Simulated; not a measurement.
# Nd2Ni10, PBE: a self-consistent calculation at fixed positions

Program: an electronic-structure code (development build), plane waves with its own PAW datasets. The cell matches entry 1539222 of the Crystallography Open Database, at 1.004 times its volume per atom.

## Input

Lengths are in Å, energies in eV and positions fractional. Keys for the starting density, mixing and convergence are left out.

```yaml
crystal:
  lattice:
    - [2.46642402, 4.27197058, 0.0]
    - [-2.46642402, 4.27197058, 3.96250096]
    - [4.93284805, 0.0, 3.96250096]
  atoms:
    - { symbol: Nd, position: [0.0, 0.0, 0.0], spin: 3.0 }
    - { symbol: Nd, position: [0.5, 0.5, 0.5], spin: 3.0 }
    - { symbol: Ni, position: [0.0, 0.0, 0.5], spin: 2.0 }
    - { symbol: Ni, position: [0.5, 0.5, 0.0], spin: 2.0 }
    - { symbol: Ni, position: [0.25, 0.25, 0.25], spin: 2.0 }
    - { symbol: Ni, position: [0.75, 0.75, 0.75], spin: 2.0 }
    - { symbol: Ni, position: [0.0, 0.5, 0.0], spin: 2.0 }
    - { symbol: Ni, position: [0.5, 0.0, 0.5], spin: 2.0 }
    - { symbol: Ni, position: [0.0, 0.6667, 0.3333], spin: 2.0 }
    - { symbol: Ni, position: [0.5, 0.1667, 0.8333], spin: 2.0 }
    - { symbol: Ni, position: [0.49995, 0.83335, 0.16665], spin: 2.0 }
    - { symbol: Ni, position: [0.99995, 0.33335, 0.66665], spin: 2.0 }
kpoints:
  mp_grid: { grid: [4, 3, 3], shift: [0.0, 0.0, 0.0] }
magnetization:
  spin_polarized: true
scf:
  occupations: { method: fermi_dirac }
hamiltonian:
  pseudopotentials: { kind: paw }
  xc: pbe
basis:
  ecutwfc: 420
```

## Result

- Free energy: -73062.5938 eV per cell, -6088.5495 eV per atom (its zero depends on the PAW datasets)
- Energy extrapolated to zero smearing: -73062.3083 eV per cell
- Valence electrons: 208
- k-points at the start of the run: 19 (the crystal's symmetry wasn't imposed)
- Spin: collinear

Electrons near each atom are the smooth valence density's integral over a sphere (radii in Å: Nd 1.40, Ni 1.38). The spheres may overlap, only waves up to 11 Å⁻¹ are summed, and the values aren't ionic charges. The spin moments are the program's own, from other spheres that don't overlap.

| Atom | Electrons | Spin moment, μB |
|---|---|---|
| Nd 1 | 11.60 | 3.07 |
| Nd 2 | 11.60 | 3.07 |
| Ni 3 | 17.88 | -0.37 |
| Ni 4 | 17.88 | -0.38 |
| Ni 5 | 17.87 | -0.38 |
| Ni 6 | 17.87 | -0.38 |
| Ni 7 | 17.88 | -0.38 |
| Ni 8 | 17.88 | -0.37 |
| Ni 9 | 17.89 | -0.33 |
| Ni 10 | 17.89 | -0.33 |
| Ni 11 | 17.89 | -0.33 |
| Ni 12 | 17.89 | -0.33 |

Long-wave Fourier components of the smooth valence density, as its integral over the cell times exp(-iG·r), in electrons:

| h k l | d, Å | Re | Im |
|---|---|---|---|
| 0 1 -1 | 4.272 | -43.6 | 0.01 |
| 1 0 1 | 4.272 | -43.6 | -0.01 |
| 1 1 0 | 4.272 | -43.6 | 0.00 |
| 0 1 1 | 3.962 | -12.7 | 0.00 |
| 0 0 2 | 2.905 | 12.6 | -0.01 |
| 1 1 2 | 2.905 | 12.6 | -0.01 |
| 0 2 0 | 2.905 | 12.6 | 0.01 |
| 1 -1 0 | 2.905 | 12.6 | -0.01 |
| 1 0 -1 | 2.905 | 12.6 | 0.00 |
| 1 2 1 | 2.905 | 12.6 | 0.00 |
| 1 -1 2 | 2.466 | 34.0 | 0.03 |
| 1 2 -1 | 2.466 | 34.0 | -0.02 |
| 2 1 1 | 2.466 | 34.0 | 0.02 |
| 0 2 -2 | 2.136 | 51.3 | 0.01 |

This state isn't known to be the ground state. An open f shell has many self-consistent states, and a run often ends in a higher one.
